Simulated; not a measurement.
# Ca2Ti2O6, r2SCAN: a self-consistent calculation at fixed positions

Program: an electronic-structure code (development build), plane waves with its own PAW datasets. The cell matches entry 1011210 of the Crystallography Open Database, at 0.973 times its volume per atom.

## Input

Lengths are in Å, energies in eV and positions fractional. Keys for the starting density, mixing and convergence are left out.

```yaml
crystal:
  lattice:
    - [5.25395389, 5.31737393, 0.0]
    - [2.62697695, -2.65868697, 0.0]
    - [0.0, 0.0, -3.74277327]
  atoms:
    - { symbol: Ca, position: [0.25, 0.5, 0.0] }
    - { symbol: Ca, position: [0.75, 0.5, 0.0] }
    - { symbol: Ti, position: [0.0, 0.0, 0.5] }
    - { symbol: Ti, position: [0.5, 0.0, 0.5] }
    - { symbol: O, position: [0.0, 0.0, 0.0] }
    - { symbol: O, position: [0.5, 0.0, 0.0] }
    - { symbol: O, position: [0.25, 0.0, 0.5] }
    - { symbol: O, position: [0.75, 0.0, 0.5] }
    - { symbol: O, position: [0.0, 0.5, 0.5] }
    - { symbol: O, position: [0.5, 0.5, 0.5] }
kpoints:
  mp_grid: { grid: [3, 5, 5], shift: [0.0, 0.0, 0.0] }
magnetization:
  spin_polarized: false
scf:
  occupations: { method: fermi_dirac }
hamiltonian:
  pseudopotentials: { kind: paw }
  xc: r2scan
basis:
  ecutwfc: 500
```

## Result

- Free energy: -12081.2247 eV per cell, -1208.1225 eV per atom (its zero depends on the PAW datasets)
- Energy extrapolated to zero smearing: -12081.2247 eV per cell
- Valence electrons: 80
- k-points at the start of the run: 24
- Spin: not polarised

Electrons near each atom are the smooth valence density's integral over a sphere (radii in Å: Ca 1.40, Ti 1.40, O 0.95). The spheres may overlap, only waves up to 11 Å⁻¹ are summed, and the values aren't ionic charges.

| Atom | Electrons |
|---|---|
| Ca 1 | 8.42 |
| Ca 2 | 8.42 |
| Ti 3 | 12.94 |
| Ti 4 | 12.94 |
| O 5 | 5.86 |
| O 6 | 5.86 |
| O 7 | 5.86 |
| O 8 | 5.86 |
| O 9 | 5.86 |
| O 10 | 5.86 |

Long-wave Fourier components of the smooth valence density, as the integral over the cell of the density times exp(-iG·r), in electrons:

| h k l | d, Å | Re | Im |
|---|---|---|---|
| 0 0 1 | 3.743 | -13.7 | 0.00 |
| 0 1 0 | 3.737 | 13.7 | 0.00 |
| 2 0 0 | 3.737 | 13.7 | 0.00 |
| 2 -1 0 | 2.659 | 14.6 | 0.00 |
| 0 1 1 | 2.645 | -14.5 | 0.00 |
| 0 1 -1 | 2.645 | -14.5 | 0.00 |
| 2 0 1 | 2.645 | -14.5 | 0.00 |
| 2 0 -1 | 2.645 | -14.5 | 0.00 |
| 2 1 0 | 2.627 | 14.4 | 0.00 |
| 2 -1 1 | 2.167 | 18.0 | 0.00 |
| 2 -1 -1 | 2.167 | 18.0 | 0.00 |
| 2 1 1 | 2.150 | 17.8 | 0.00 |
| 2 1 -1 | 2.150 | 17.8 | 0.00 |
| 0 0 2 | 1.871 | 31.9 | 0.00 |

This state isn't known to be the ground state.
